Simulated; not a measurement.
# Eu2Au2In8, r2SCAN: a self-consistent calculation at fixed positions

Program: an electronic-structure code (development build), plane waves with its own PAW datasets. The cell is a slab in vacuum. It was generated, and needn't be a real material.

## Input

Lengths are in Å, energies in eV and positions fractional. Keys for the starting density, mixing and convergence are left out.

```yaml
crystal:
  lattice:
    - [7.487783, 0.0, 0.0]
    - [-0.001359, 4.52173, 0.0]
    - [0.0, 0.0, 18.116386]
  atoms:
    - { symbol: Eu, position: [0.782617, 0.626543, 0.209] }
    - { symbol: Eu, position: [0.315977, 0.149891, 0.44485] }
    - { symbol: Au, position: [0.802752, 0.140949, 0.346303] }
    - { symbol: Au, position: [0.289306, 0.636201, 0.312076] }
    - { symbol: In, position: [0.994665, 0.629592, 0.395974] }
    - { symbol: In, position: [0.495981, 0.133052, 0.260957] }
    - { symbol: In, position: [0.08487, 0.129069, 0.259038] }
    - { symbol: In, position: [0.615277, 0.624662, 0.39156] }
    - { symbol: In, position: [0.757802, 0.582612, 0.024382] }
    - { symbol: In, position: [0.278371, 0.601443, 0.151151] }
    - { symbol: In, position: [0.015485, 0.10046, 0.090955] }
    - { symbol: In, position: [0.512504, 0.091494, 0.086698] }
kpoints:
  mp_grid: { grid: [3, 4, 1], shift: [0.0, 0.0, 0.0] }
magnetization:
  spin_polarized: false
scf:
  occupations: { method: methfessel_paxton, width: 0.2165 }
hamiltonian:
  pseudopotentials: { kind: paw }
  xc: r2scan
basis:
  ecutwfc: 500
```

## Result

- Free energy: -88768.8722 eV per cell, -7397.4060 eV per atom (its zero depends on the PAW datasets)
- Energy extrapolated to zero smearing: -88768.8595 eV per cell
- Valence electrons: 176
- k-points at the start of the run: 7
- Spin: not polarised

Electrons near each atom are the smooth valence density's integral over a sphere (radii in Å: Eu 1.40, Au 1.40, In 1.40). The spheres may overlap, only waves up to 11 Å⁻¹ are summed, and the values aren't ionic charges.

| Atom | Electrons |
|---|---|
| Eu 1 | 14.68 |
| Eu 2 | 14.67 |
| Au 3 | 18.01 |
| Au 4 | 17.98 |
| In 5 | 11.54 |
| In 6 | 11.53 |
| In 7 | 11.56 |
| In 8 | 11.55 |
| In 9 | 11.34 |
| In 10 | 11.38 |
| In 11 | 11.37 |
| In 12 | 11.37 |

Long-wave Fourier components of the smooth valence density, as its integral over the cell times exp(-iG·r), in electrons:

| h k l | d, Å | Re | Im |
|---|---|---|---|
| 0 0 1 | 18.116 | -9.07 | -122 |
| 0 0 2 | 9.058 | -20.8 | 21.7 |
| 1 0 0 | 7.488 | -1.73 | 2.61 |
| 1 0 1 | 6.920 | 0.33 | 11.8 |
| 1 0 -1 | 6.920 | 3.07 | 12.3 |
| 0 0 3 | 6.039 | 25.0 | -28.4 |
| 1 0 2 | 5.771 | -4.72 | 6.08 |
| 1 0 -2 | 5.771 | -0.40 | 4.79 |
| 1 0 3 | 4.701 | 6.26 | 18.5 |
| 1 0 -3 | 4.701 | 0.31 | 18.1 |
| 0 0 4 | 4.529 | -12.9 | -12.8 |
| 0 1 0 | 4.522 | -2.43 | -2.16 |
| 0 1 1 | 4.387 | -0.03 | 4.00 |
| 0 1 -1 | 4.387 | 0.03 | 0.99 |

This state isn't known to be the ground state.
